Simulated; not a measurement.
# Te2I2Bi2Sb, a composed functional: a self-consistent calculation at fixed positions

Program: an electronic-structure code (development build), plane waves with its own PAW datasets. The cell is a crystal's, with a point defect. It was generated, and needn't be a real material.

## Input

Lengths are in Å, energies in eV and positions fractional. Keys for the starting density, mixing and convergence are left out.

```yaml
crystal:
  lattice:
    - [7.040461, 4.003463, -0.014473]
    - [-2.389863, 4.078015, 0.044126]
    - [-0.04608, 0.053529, 7.246457]
  atoms:
    - { symbol: Te, position: [0.325308, 0.991601, 0.426681] }
    - { symbol: Te, position: [0.825661, 0.494827, 0.434983] }
    - { symbol: I, position: [0.153987, 0.500373, 0.730052] }
    - { symbol: I, position: [0.66845, 0.996176, 0.727751] }
    - { symbol: Bi, position: [0.007022, 0.004773, 0.995875] }
    - { symbol: Bi, position: [0.496628, 0.494339, 0.000939] }
    - { symbol: Sb, position: [0.751852, 0.006934, 0.279529] }
kpoints:
  mp_grid: { grid: [3, 4, 3], shift: [0.0, 0.0, 0.5] }
magnetization:
  spin_polarized: false
scf:
  occupations: { method: fermi_dirac }
  lower_state_search: "off"
hamiltonian:
  pseudopotentials: { kind: paw }
  xc:
    exchange: { pbe: { weight: 1.0, kappa: 1.024, mu: 0.138 } }
    correlation: { pbe: { weight: 1.0, beta: 0.0493 } }
total_charge: -2
basis:
  ecutwfc: 420
```

## Result

- Free energy: -59663.2494 eV per cell, -8523.3213 eV per atom (its zero depends on the PAW datasets)
- Energy extrapolated to zero smearing: -59663.1295 eV per cell
- Valence electrons: 113
- k-points at the start of the run: 19
- Spin: not polarised

Electrons near each atom are the smooth valence density's integral over a sphere (radii in Å: Te 1.40, I 1.40, Bi 1.40, Sb 1.40). The spheres may overlap, only waves up to 11 Å⁻¹ are summed, and the values aren't ionic charges.

| Atom | Electrons |
|---|---|
| Te 1 | 14.02 |
| Te 2 | 14.28 |
| I 3 | 15.08 |
| I 4 | 15.09 |
| Bi 5 | 12.82 |
| Bi 6 | 12.73 |
| Sb 7 | 13.24 |

Long-wave Fourier components of the smooth valence density, as its integral over the cell times exp(-iG·r), in electrons:

| h k l | d, Å | Re | Im |
|---|---|---|---|
| 1 0 0 | 8.098 | 1.34 | 13.5 |
| 0 0 1 | 7.245 | -6.35 | 5.20 |
| 1 0 -1 | 5.409 | -11.1 | -5.13 |
| 1 0 1 | 5.391 | 10.7 | -1.83 |
| 0 1 0 | 4.726 | 11.7 | -0.64 |
| 1 -1 0 | 4.105 | -4.45 | 11.6 |
| 1 1 0 | 4.059 | -2.24 | 10.5 |
| 2 0 0 | 4.049 | -15.0 | -3.62 |
| 0 1 1 | 3.993 | -2.46 | -11.7 |
| 0 1 -1 | 3.924 | -1.15 | 9.96 |
| 0 0 2 | 3.623 | 0.76 | 14.6 |
| 1 -1 -1 | 3.600 | 47.5 | 19.3 |
| 1 1 1 | 3.563 | 10.6 | 4.27 |
| 1 -1 1 | 3.544 | 12.2 | 5.36 |

This state isn't known to be the ground state.
